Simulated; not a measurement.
# Ag4Y2In2Cl2H2Ca2, PBE: a self-consistent calculation at fixed positions

Program: an electronic-structure code (development build), plane waves with its own PAW datasets. The cell is a stack of two films. It was generated, and needn't be a real material.

## Input

Lengths are in Å, energies in eV and positions fractional. Keys for the starting density, mixing and convergence are left out.

```yaml
crystal:
  lattice:
    - [4.209755, -0.087277, -0.142145]
    - [0.137428, -6.687851, 0.224973]
    - [-0.308744, -0.310329, 9.231445]
  atoms:
    - { symbol: Ag, position: [0.46641, 0.702646, 0.144965] }
    - { symbol: Ag, position: [0.974415, 0.2174, 0.44597] }
    - { symbol: Ag, position: [0.484273, 0.210422, 0.129808] }
    - { symbol: Ag, position: [0.991587, 0.70301, 0.424097] }
    - { symbol: "Y", position: [0.961582, 0.954918, 0.131879] }
    - { symbol: "Y", position: [0.462904, 0.470622, 0.43598] }
    - { symbol: In, position: [0.971594, 0.449903, 0.139787] }
    - { symbol: In, position: [0.471233, 0.995929, 0.44047] }
    - { symbol: Cl, position: [0.478631, 0.112448, 0.683358] }
    - { symbol: Cl, position: [0.939112, 0.817998, 0.856564] }
    - { symbol: H, position: [0.956598, 0.450099, 0.685365] }
    - { symbol: H, position: [0.462914, 0.453579, 0.852284] }
    - { symbol: Ca, position: [0.477853, 0.660533, 0.69] }
    - { symbol: Ca, position: [0.968548, 0.260556, 0.873889] }
kpoints:
  mp_grid: { grid: [4, 3, 2], shift: [0.5, 0.5, 0.0] }
magnetization:
  spin_polarized: false
scf:
  occupations: { method: fermi_dirac }
  lower_state_search: "off"
hamiltonian:
  pseudopotentials: { kind: paw }
  xc: pbe
basis:
  ecutwfc: 420
```

## Result

- Free energy: -55080.6533 eV per cell, -3934.3324 eV per atom (its zero depends on the PAW datasets)
- Energy extrapolated to zero smearing: -55080.5474 eV per cell
- Valence electrons: 160
- k-points at the start of the run: 12
- Spin: not polarised

Electrons near each atom are the smooth valence density's integral over a sphere (radii in Å: Ag 1.40, Y 1.40, In 1.40, Cl 1.28, H 0.66, Ca 1.40). The spheres may overlap, only waves up to 11 Å⁻¹ are summed, and the values aren't ionic charges.

| Atom | Electrons |
|---|---|
| Ag 1 | 18.27 |
| Ag 2 | 18.33 |
| Ag 3 | 18.34 |
| Ag 4 | 18.32 |
| Y 5 | 9.11 |
| Y 6 | 9.24 |
| In 7 | 11.71 |
| In 8 | 11.74 |
| Cl 9 | 6.30 |
| Cl 10 | 6.26 |
| H 11 | 0.62 |
| H 12 | 0.66 |
| Ca 13 | 8.61 |
| Ca 14 | 8.56 |

Long-wave Fourier components of the smooth valence density, as its integral over the cell times exp(-iG·r), in electrons:

| h k l | d, Å | Re | Im |
|---|---|---|---|
| 0 0 1 | 9.199 | -10.9 | -39.1 |
| 0 1 0 | 6.672 | -1.90 | -3.26 |
| 0 1 1 | 5.588 | -1.24 | 0.06 |
| 0 1 -1 | 5.231 | -2.38 | -6.02 |
| 0 0 2 | 4.600 | 15.6 | -9.49 |
| 1 0 0 | 4.200 | -0.29 | 0.21 |
| 1 0 -1 | 3.924 | -8.16 | -0.62 |
| 0 1 2 | 3.916 | 5.72 | -5.44 |
| 1 0 1 | 3.724 | -12.5 | 3.91 |
| 0 1 -2 | 3.670 | 3.27 | -11.9 |
| 1 1 0 | 3.628 | -1.15 | -3.85 |
| 1 -1 0 | 3.485 | -7.15 | 6.15 |
| 1 1 -1 | 3.401 | -1.53 | -2.13 |
| 1 -1 -1 | 3.365 | 8.98 | -4.57 |

This state isn't known to be the ground state.
